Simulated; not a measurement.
# BeTe, r2SCAN: a self-consistent calculation at fixed positions

Program: an electronic-structure code (development build), plane waves with its own PAW datasets. The cell is a known structure type with other elements put in, then strained and with its atoms displaced. It was generated, and needn't be a real material.

## Input

Lengths are in Å, energies in eV and positions fractional. Keys for the starting density, mixing and convergence are left out.

```yaml
crystal:
  lattice:
    - [-0.079668, 2.92565, 2.968262]
    - [2.85472, -0.040481, 2.929074]
    - [2.804579, 2.836321, 0.009661]
  atoms:
    - { symbol: Be, position: [0.005614, 0.023849, 0.984515] }
    - { symbol: Te, position: [0.50828, 0.49533, 0.497707] }
kpoints:
  mp_grid: { grid: [5, 5, 6], shift: [0.5, 0.0, 0.5] }
magnetization:
  spin_polarized: false
scf:
  occupations: { method: fermi_dirac }
  lower_state_search: "off"
hamiltonian:
  pseudopotentials: { kind: paw }
  xc: r2scan
basis:
  ecutwfc: 500
```

## Result

- Free energy: -7087.5401 eV per cell, -3543.7701 eV per atom (its zero depends on the PAW datasets)
- Energy extrapolated to zero smearing: -7087.5304 eV per cell
- Valence electrons: 18
- k-points at the start of the run: 75
- Spin: not polarised

Electrons near each atom are the smooth valence density's integral over a sphere (radii in Å: Be 1.31, Te 1.40). The spheres may overlap, only waves up to 11 Å⁻¹ are summed, and the values aren't ionic charges.

| Atom | Electrons |
|---|---|
| Be 1 | 1.17 |
| Te 2 | 14.07 |

Long-wave Fourier components of the smooth valence density, as its integral over the cell times exp(-iG·r), in electrons:

| h k l | d, Å | Re | Im |
|---|---|---|---|
| 1 0 0 | 3.434 | -9.89 | 0.53 |
| 0 1 0 | 3.374 | -9.80 | -0.42 |
| 1 1 1 | 3.309 | -9.67 | 0.02 |
| 0 0 1 | 3.295 | -9.64 | -0.08 |
| 1 1 0 | 2.943 | 9.53 | -0.29 |
| 1 0 1 | 2.899 | 9.38 | -0.31 |
| 0 1 1 | 2.867 | 9.27 | 0.36 |
| 1 -1 0 | 2.086 | 6.24 | -0.49 |
| 2 1 1 | 2.082 | 6.26 | -0.38 |
| 1 0 -1 | 2.064 | 6.17 | -0.41 |
| 0 1 -1 | 2.049 | 6.12 | 0.07 |
| 1 2 1 | 2.044 | 6.10 | 0.11 |
| 1 1 2 | 1.994 | 5.89 | 0.04 |
| 2 1 0 | 1.789 | -5.12 | 0.41 |

This state isn't known to be the ground state.
